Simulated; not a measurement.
# Rb2I6Pt, PBE: a self-consistent calculation at fixed positions

Program: an electronic-structure code (development build), plane waves with its own PAW datasets. The cell is strained, with displaced atoms. It was generated, and needn't be a real material.

## Input

Lengths are in Å, energies in eV and positions fractional. Keys for the starting density, mixing and convergence are left out.

```yaml
crystal:
  lattice:
    - [0.089495, 5.530404, 5.626574]
    - [5.631838, 0.110542, 5.605527]
    - [5.659722, 5.53724, 0.082659]
  atoms:
    - { symbol: Rb, position: [0.243797, 0.241911, 0.260735] }
    - { symbol: Rb, position: [0.737027, 0.762792, 0.754326] }
    - { symbol: I, position: [0.234607, 0.233057, 0.769987] }
    - { symbol: I, position: [0.749349, 0.764613, 0.257879] }
    - { symbol: I, position: [0.776277, 0.231687, 0.226685] }
    - { symbol: I, position: [0.237551, 0.760763, 0.757519] }
    - { symbol: I, position: [0.235366, 0.764045, 0.246112] }
    - { symbol: I, position: [0.764284, 0.238862, 0.758877] }
    - { symbol: Pt, position: [0.989435, 0.994856, 0.005193] }
kpoints:
  mp_grid: { grid: [3, 3, 3], shift: [0.0, 0.0, 0.0] }
magnetization:
  spin_polarized: false
scf:
  occupations: { method: cold, width: 0.114 }
  lower_state_search: "off"
hamiltonian:
  pseudopotentials: { kind: paw }
  xc: pbe
basis:
  ecutwfc: 420
```

## Result

- Free energy: -64141.8122 eV per cell, -7126.8680 eV per atom (its zero depends on the PAW datasets)
- Energy extrapolated to zero smearing: -64141.8122 eV per cell
- Valence electrons: 138
- k-points at the start of the run: 14
- Spin: not polarised

Electrons near each atom are the smooth valence density's integral over a sphere (radii in Å: Rb 1.40, I 1.40, Pt 1.40). The spheres may overlap, only waves up to 11 Å⁻¹ are summed, and the values aren't ionic charges.

| Atom | Electrons |
|---|---|
| Rb 1 | 7.44 |
| Rb 2 | 7.44 |
| I 3 | 15.10 |
| I 4 | 15.12 |
| I 5 | 15.14 |
| I 6 | 15.11 |
| I 7 | 15.12 |
| I 8 | 15.14 |
| Pt 9 | 17.09 |

Long-wave Fourier components of the smooth valence density, as the integral over the cell of the density times exp(-iG·r), in electrons:

| h k l | d, Å | Re | Im |
|---|---|---|---|
| 1 1 1 | 6.519 | 22.4 | 0.97 |
| 0 0 1 | 6.390 | 20.8 | -0.47 |
| 1 0 0 | 6.380 | 23.2 | 0.91 |
| 0 1 0 | 6.346 | 24.8 | 0.57 |
| 0 1 1 | 5.600 | 30.7 | -4.23 |
| 1 1 0 | 5.574 | 30.5 | -1.54 |
| 1 0 1 | 5.477 | 30.2 | -0.12 |
| 1 2 1 | 3.972 | 0.05 | -0.44 |
| 1 1 2 | 3.957 | -0.45 | -3.93 |
| 2 1 1 | 3.943 | -0.34 | 2.12 |
| 1 0 -1 | 3.929 | 0.11 | 1.75 |
| 1 -1 0 | 3.875 | 0.06 | 3.65 |
| 0 1 -1 | 3.871 | -0.34 | -1.87 |
| 1 2 2 | 3.404 | 11.1 | -0.26 |

This state isn't known to be the ground state.
